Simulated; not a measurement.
# Au2Si2Yb, PBE: a self-consistent calculation at fixed positions

Program: an electronic-structure code (development build), plane waves with its own PAW datasets. The cell is a known structure type with other elements put in, then strained and with its atoms displaced. It was generated, and needn't be a real material.

## Input

Lengths are in Å, energies in eV and positions fractional. Keys for the starting density, mixing and convergence are left out.

```yaml
crystal:
  lattice:
    - [0.01267, 4.186692, 0.012894]
    - [4.194692, 0.01267, 0.001481]
    - [2.101922, 2.084361, -4.947485]
  atoms:
    - { symbol: Au, position: [0.734381, 0.232456, 0.523386] }
    - { symbol: Au, position: [0.237286, 0.738105, 0.502765] }
    - { symbol: Si, position: [0.370278, 0.401045, 0.223939] }
    - { symbol: Si, position: [0.60553, 0.591532, 0.805445] }
    - { symbol: Yb, position: [0.98924, 0.022361, 0.989957] }
kpoints:
  mp_grid: { grid: [5, 5, 4], shift: [0.5, 0.0, 0.5] }
magnetization:
  spin_polarized: false
scf:
  occupations: { method: fermi_dirac }
  lower_state_search: "off"
hamiltonian:
  pseudopotentials: { kind: paw }
  xc: pbe
basis:
  ecutwfc: 420
```

## Result

- Free energy: -41367.3459 eV per cell, -8273.4692 eV per atom (its zero depends on the PAW datasets)
- Energy extrapolated to zero smearing: -41367.2873 eV per cell
- Valence electrons: 70
- k-points at the start of the run: 50
- Spin: not polarised

Electrons near each atom are the smooth valence density's integral over a sphere (radii in Å: Au 1.40, Si 1.40, Yb 1.40). The spheres may overlap, only waves up to 11 Å⁻¹ are summed, and the values aren't ionic charges.

| Atom | Electrons |
|---|---|
| Au 1 | 18.09 |
| Au 2 | 18.10 |
| Si 3 | 3.86 |
| Si 4 | 3.87 |
| Yb 5 | 22.07 |

Long-wave Fourier components of the smooth valence density, as its integral over the cell times exp(-iG·r), in electrons:

| h k l | d, Å | Re | Im |
|---|---|---|---|
| 0 0 1 | 4.955 | -9.56 | 3.75 |
| 1 0 0 | 3.865 | 15.6 | 1.03 |
| 0 1 0 | 3.864 | 15.9 | -2.66 |
| 0 1 1 | 3.862 | 17.1 | -1.24 |
| 1 0 1 | 3.848 | 13.8 | 2.48 |
| 1 1 1 | 2.972 | -4.65 | -2.47 |
| 1 -1 0 | 2.954 | -5.13 | 3.57 |
| 1 0 -1 | 2.601 | 16.9 | 0.40 |
| 0 1 -1 | 2.596 | 13.3 | -3.29 |
| 0 1 2 | 2.594 | 13.1 | -0.11 |
| 1 0 2 | 2.585 | 17.3 | 2.66 |
| 1 1 0 | 2.554 | 34.6 | 2.55 |
| 1 1 2 | 2.543 | 34.7 | 1.10 |
| 1 -1 -1 | 2.542 | 34.4 | 3.69 |

This state isn't known to be the ground state.
